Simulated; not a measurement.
# Er2Sr2Rh2S6, PBE: a self-consistent calculation at fixed positions

Program: an electronic-structure code (development build), plane waves with its own PAW datasets. The cell is a known structure type with other elements put in, then strained and with its atoms displaced. It was generated, and needn't be a real material.

## Input

Lengths are in Å, energies in eV and positions fractional. Keys for the starting density, mixing and convergence are left out.

```yaml
crystal:
  lattice:
    - [3.968012, -0.036155, 0.060079]
    - [2.043685, -6.619056, 0.000849]
    - [-0.154491, -0.045475, -10.249889]
  atoms:
    - { symbol: Er, position: [0.021073, 0.002893, 0.994168] }
    - { symbol: Er, position: [0.011374, 0.994712, 0.510821] }
    - { symbol: Sr, position: [0.761814, 0.490334, 0.755972] }
    - { symbol: Sr, position: [0.294262, 0.478791, 0.259375] }
    - { symbol: Rh, position: [0.458057, 0.049685, 0.757505] }
    - { symbol: Rh, position: [0.503883, 0.937037, 0.258781] }
    - { symbol: S, position: [0.357128, 0.269903, 0.941918] }
    - { symbol: S, position: [0.619743, 0.723517, 0.437184] }
    - { symbol: S, position: [0.633484, 0.722231, 0.055069] }
    - { symbol: S, position: [0.371944, 0.287307, 0.568146] }
    - { symbol: S, position: [0.073525, 0.837127, 0.741933] }
    - { symbol: S, position: [0.921173, 0.14916, 0.242843] }
kpoints:
  mp_grid: { grid: [5, 3, 2], shift: [0.5, 0.0, 0.5] }
magnetization:
  spin_polarized: false
scf:
  occupations: { method: fermi_dirac }
  lower_state_search: "off"
hamiltonian:
  pseudopotentials: { kind: paw }
  xc: pbe
basis:
  ecutwfc: 420
```

## Result

- Free energy: -49495.8564 eV per cell, -4124.6547 eV per atom (its zero depends on the PAW datasets)
- Energy extrapolated to zero smearing: -49495.2535 eV per cell
- Valence electrons: 134
- k-points at the start of the run: 15
- Spin: not polarised

Electrons near each atom are the smooth valence density's integral over a sphere (radii in Å: Er 1.40, Sr 1.40, Rh 1.40, S 1.32). The spheres may overlap, only waves up to 11 Å⁻¹ are summed, and the values aren't ionic charges.

| Atom | Electrons |
|---|---|
| Er 1 | 20.06 |
| Er 2 | 20.03 |
| Sr 3 | 8.01 |
| Sr 4 | 8.01 |
| Rh 5 | 16.27 |
| Rh 6 | 16.28 |
| S 7 | 5.41 |
| S 8 | 5.42 |
| S 9 | 5.30 |
| S 10 | 5.33 |
| S 11 | 5.47 |
| S 12 | 5.46 |

Long-wave Fourier components of the smooth valence density, as its integral over the cell times exp(-iG·r), in electrons:

| h k l | d, Å | Re | Im |
|---|---|---|---|
| 0 0 1 | 10.246 | -0.08 | 2.50 |
| 0 1 0 | 6.600 | 54.1 | 0.19 |
| 0 1 1 | 5.572 | 9.28 | -0.01 |
| 0 1 -1 | 5.525 | -8.23 | -3.85 |
| 0 0 2 | 5.123 | -1.71 | 2.18 |
| 0 1 2 | 4.065 | 15.2 | 0.76 |
| 0 1 -2 | 4.029 | 16.0 | 0.38 |
| 1 1 0 | 3.818 | 6.97 | -7.02 |
| 1 0 0 | 3.779 | 3.54 | -6.34 |
| 1 1 -1 | 3.609 | 0.28 | -2.06 |
| 1 0 -1 | 3.583 | 0.78 | -4.57 |
| 1 1 1 | 3.547 | -2.16 | -2.88 |
| 1 0 1 | 3.510 | 0.11 | 3.54 |
| 0 0 3 | 3.415 | 1.96 | 5.04 |

This state isn't known to be the ground state.
